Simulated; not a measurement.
# TaB2, PBE: a self-consistent calculation at fixed positions

Program: an electronic-structure code (development build), plane waves with its own PAW datasets. The cell matches entry 1510839 of the Crystallography Open Database, at 1.046 times its volume per atom.

## Input

Lengths are in Å, energies in eV and positions fractional. Keys for the starting density, mixing and convergence are left out.

```yaml
crystal:
  lattice:
    - [3.106646, 0.0, 0.0]
    - [-1.553323, 2.690437, 0.0]
    - [0.0, 0.0, 3.309695]
  atoms:
    - { symbol: Ta, position: [0.0, 0.0, 0.0] }
    - { symbol: B, position: [0.3333, 0.6667, 0.5] }
    - { symbol: B, position: [0.6666, 0.3333, 0.5] }
kpoints:
  mp_grid: { grid: [7, 7, 5], shift: [0.0, 0.0, 0.5] }
magnetization:
  spin_polarized: false
scf:
  occupations: { method: fermi_dirac }
  lower_state_search: "off"
hamiltonian:
  pseudopotentials: { kind: paw }
  xc: pbe
basis:
  ecutwfc: 420
```

## Result

- Free energy: -10246.0713 eV per cell, -3415.3571 eV per atom (its zero depends on the PAW datasets)
- Energy extrapolated to zero smearing: -10246.0569 eV per cell
- Valence electrons: 19
- k-points at the start of the run: 48
- Spin: not polarised

Electrons near each atom are the smooth valence density's integral over a sphere (radii in Å: Ta 1.40, B 1.15). The spheres may overlap, only waves up to 11 Å⁻¹ are summed, and the values aren't ionic charges.

| Atom | Electrons |
|---|---|
| Ta 1 | 11.59 |
| B 2 | 3.43 |
| B 3 | 3.43 |

Long-wave Fourier components of the smooth valence density, as its integral over the cell times exp(-iG·r), in electrons:

| h k l | d, Å | Re | Im |
|---|---|---|---|
| 0 0 1 | 3.310 | 4.15 | 0.00 |
| 0 1 0 | 2.690 | 4.51 | 0.00 |
| 1 0 0 | 2.690 | 4.51 | 0.00 |
| 1 -1 0 | 2.690 | 4.51 | 0.00 |
| 0 1 1 | 2.088 | 4.37 | 0.00 |
| 0 1 -1 | 2.088 | 4.37 | 0.00 |
| 1 0 1 | 2.088 | 4.37 | 0.00 |
| 1 0 -1 | 2.088 | 4.37 | 0.00 |
| 1 -1 1 | 2.088 | 4.37 | 0.00 |
| 1 -1 -1 | 2.088 | 4.37 | 0.00 |
| 0 0 2 | 1.655 | 2.52 | 0.00 |
| 1 1 0 | 1.553 | 1.93 | 0.00 |
| 1 -2 0 | 1.553 | 1.93 | 0.00 |
| 2 -1 0 | 1.553 | 1.93 | 0.00 |

This state isn't known to be the ground state.
